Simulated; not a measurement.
# InOF, a composed functional: a self-consistent calculation at fixed positions

Program: an electronic-structure code (development build), plane waves with its own PAW datasets. The system is an isolated atom, molecule or cluster in a periodic box.

## Input

Lengths are in Å, energies in eV and positions fractional. Keys for the starting density, mixing and convergence are left out.

```yaml
crystal:
  lattice:
    - [10.921929, 0.0, 0.0]
    - [0.0, 10.921929, 0.0]
    - [0.0, 0.0, 10.921929]
  atoms:
    - { symbol: In, position: [0.5, 0.5, 0.5] }
    - { symbol: O, position: [0.5, 0.5, 0.665485333] }
    - { symbol: F, position: [0.5, 0.5, 0.322331794] }
kpoints:
  mp_grid: { grid: [1, 1, 1], shift: [0, 0, 0] }
magnetization:
  spin_polarized: false
scf:
  occupations: { method: gaussian, width: 0.0363 }
hamiltonian:
  pseudopotentials: { kind: paw }
  xc: { preset: r2scan0, exx: 0.169 }
basis:
  ecutwfc: 500
```

## Result

- Free energy: -6985.5481 eV per cell, -2328.5160 eV per atom (its zero depends on the PAW datasets)
- Valence electrons: 26
- k-points at the start of the run: 1
- Spin: not polarised

Electrons near each atom are the smooth valence density's integral over a sphere (radii in Å: In 1.40, O 0.95, F 0.96). The spheres may overlap, only waves up to 11 Å⁻¹ are summed, and the values aren't ionic charges.

| Atom | Electrons |
|---|---|
| In 1 | 11.82 |
| O 2 | 5.56 |
| F 3 | 6.71 |

Long-wave Fourier components of the smooth valence density, as its integral over the cell times exp(-iG·r), in electrons:

| h k l | d, Å | Re | Im |
|---|---|---|---|
| 0 0 1 | 10.922 | -17.9 | -0.89 |
| 0 1 0 | 10.922 | -25.1 | 0.00 |
| 1 0 0 | 10.922 | -25.1 | 0.00 |
| 0 1 1 | 7.723 | 17.3 | 0.93 |
| 0 1 -1 | 7.723 | 17.3 | -0.93 |
| 1 0 1 | 7.723 | 17.3 | 0.93 |
| 1 0 -1 | 7.723 | 17.3 | -0.93 |
| 1 1 0 | 7.723 | 24.3 | 0.00 |
| 1 -1 0 | 7.723 | 24.3 | 0.00 |
| 1 1 1 | 6.306 | -16.7 | -0.97 |
| 1 1 -1 | 6.306 | -16.7 | 0.97 |
| 1 -1 1 | 6.306 | -16.7 | -0.97 |
| 1 -1 -1 | 6.306 | -16.7 | 0.97 |
| 0 0 2 | 5.461 | 3.10 | 0.05 |

This state isn't known to be the ground state.
